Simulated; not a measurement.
# F8Zn2Re2, PBE +U: a self-consistent calculation at fixed positions

Program: an electronic-structure code (development build), plane waves with its own PAW datasets. The cell is a known structure type with other elements put in, at an estimated volume. It was generated, and needn't be a real material.

## Input

Lengths are in Å, energies in eV and positions fractional. Keys for the starting density, mixing and convergence are left out.

```yaml
crystal:
  lattice:
    - [0.0, 4.994357, 0.0]
    - [4.994357, 0.0, 0.0]
    - [2.497179, 2.497179, -5.343174]
  atoms:
    - { symbol: F, position: [0.227, 0.322, 0.836] }
    - { symbol: F, position: [0.072, 0.187, 0.336] }
    - { symbol: F, position: [0.937, 0.842, 0.836] }
    - { symbol: F, position: [0.592, 0.477, 0.336] }
    - { symbol: F, position: [0.523, 0.928, 0.664] }
    - { symbol: F, position: [0.678, 0.063, 0.164] }
    - { symbol: F, position: [0.813, 0.408, 0.664] }
    - { symbol: F, position: [0.158, 0.773, 0.164] }
    - { symbol: Zn, position: [0.0, 0.0, 0.0] }
    - { symbol: Zn, position: [0.75, 0.25, 0.5] }
    - { symbol: Re, position: [0.5, 0.5, 0.0], spin: 2.0 }
    - { symbol: Re, position: [0.25, 0.75, 0.5], spin: -2.0 }
kpoints:
  mp_grid: { grid: [4, 4, 4], shift: [0.0, 0.0, 0.0] }
magnetization:
  spin_polarized: true
scf:
  occupations: { method: fermi_dirac, width: 0.0122 }
hamiltonian:
  pseudopotentials: { kind: paw }
  xc: pbe
  hubbard:
    sites: [{ species: Re, l: d, u_eff: 0.52 }]
    projectors: all-electron-ortho-atomic
basis:
  ecutwfc: 420
```

## Result

- Free energy: -34825.0279 eV per cell, -2902.0857 eV per atom (its zero depends on the PAW datasets)
- Energy extrapolated to zero smearing: -34825.0279 eV per cell
- Valence electrons: 110
- k-points at the start of the run: 36 (the crystal's symmetry wasn't imposed)
- Spin: collinear
- Total spin moment of the cell: about 0.0 μB

Electrons near each atom are the smooth valence density's integral over a sphere (radii in Å: F 0.96, Zn 1.40, Re 1.40). The spheres may overlap, only waves up to 11 Å⁻¹ are summed, and the values aren't ionic charges. The spin moments are the program's own, from other spheres that don't overlap.

| Atom | Electrons | Spin moment, μB |
|---|---|---|
| F 1 | 6.87 | 0.00 |
| F 2 | 6.87 | 0.00 |
| F 3 | 6.87 | 0.00 |
| F 4 | 6.87 | 0.00 |
| F 5 | 6.87 | 0.00 |
| F 6 | 6.87 | 0.00 |
| F 7 | 6.87 | 0.00 |
| F 8 | 6.87 | 0.00 |
| Zn 9 | 15.21 | 0.00 |
| Zn 10 | 15.21 | 0.00 |
| Re 11 | 13.14 | 3.16 |
| Re 12 | 13.14 | -3.16 |

Long-wave Fourier components of the smooth valence density, as its integral over the cell times exp(-iG·r), in electrons:

| h k l | d, Å | Re | Im |
|---|---|---|---|
| 0 1 1 | 4.525 | 2.79 | 2.79 |
| 1 0 1 | 4.525 | 2.79 | -2.79 |
| 0 1 0 | 4.525 | 2.79 | -2.79 |
| 1 0 0 | 4.525 | 2.79 | 2.79 |
| 1 1 2 | 2.946 | 33.8 | 0.00 |
| 1 -1 1 | 2.946 | 33.8 | 0.00 |
| 1 -1 -1 | 2.946 | 33.8 | 0.00 |
| 1 1 0 | 2.946 | 33.8 | 0.00 |
| 0 1 2 | 2.900 | 6.38 | -6.38 |
| 1 0 2 | 2.900 | 6.38 | 6.38 |
| 0 1 -1 | 2.900 | 6.38 | 6.38 |
| 1 0 -1 | 2.900 | 6.38 | -6.38 |
| 0 0 2 | 2.672 | 11.1 | 0.00 |
| 0 2 1 | 2.497 | 4.29 | 0.00 |

This state isn't known to be the ground state.
